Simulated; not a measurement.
# Co, r2SCAN: a self-consistent calculation at fixed positions

Program: an electronic-structure code (development build), plane waves with its own PAW datasets. The cell is a known structure type with other elements put in, then strained and with its atoms displaced. It was generated, and needn't be a real material.

## Input

Lengths are in Å, energies in eV and positions fractional. Keys for the starting density, mixing and convergence are left out.

```yaml
crystal:
  lattice:
    - [-0.01655, 1.720263, 1.714596]
    - [1.708541, -0.010528, 1.708575]
    - [1.699445, 1.705146, -0.001433]
  atoms:
    - { symbol: Co, position: [0.987057, 0.011495, 0.017538] }
kpoints:
  mp_grid: { grid: [9, 9, 9], shift: [0.0, 0.0, 0.5] }
magnetization:
  spin_polarized: false
scf:
  occupations: { method: fermi_dirac }
  lower_state_search: "off"
hamiltonian:
  pseudopotentials: { kind: paw }
  xc: r2scan
basis:
  ecutwfc: 500
```

## Result

- Free energy: -5131.0880 eV per cell, -5131.0880 eV per atom (its zero depends on the PAW datasets)
- Energy extrapolated to zero smearing: -5131.0551 eV per cell
- Valence electrons: 17
- k-points at the start of the run: 365
- Spin: not polarised

Electrons near each atom are the smooth valence density's integral over a sphere (radii in Å: Co 1.39). The spheres may overlap, only waves up to 11 Å⁻¹ are summed, and the values aren't ionic charges.

| Atom | Electrons |
|---|---|
| Co 1 | 17.36 |

Long-wave Fourier components of the smooth valence density, as its integral over the cell times exp(-iG·r), in electrons:

| h k l | d, Å | Re | Im |
|---|---|---|---|
| 1 0 0 | 1.994 | 9.46 | 0.77 |
| 0 1 0 | 1.984 | 9.43 | -0.68 |
| 0 0 1 | 1.971 | 9.34 | -1.03 |
| 1 1 1 | 1.968 | 9.34 | -0.95 |
| 1 0 1 | 1.718 | 8.25 | -0.24 |
| 1 1 0 | 1.712 | 8.22 | 0.07 |
| 0 1 1 | 1.712 | 8.08 | -1.49 |
| 1 -1 0 | 1.222 | 5.17 | 0.80 |
| 2 1 1 | 1.214 | 5.18 | -0.10 |
| 1 0 -1 | 1.213 | 5.08 | 0.98 |
| 0 1 -1 | 1.211 | 5.15 | 0.20 |
| 1 2 1 | 1.208 | 5.05 | -0.89 |
| 1 1 2 | 1.204 | 4.99 | -1.07 |
| 2 0 1 | 1.041 | 3.82 | 0.20 |

This state isn't known to be the ground state.
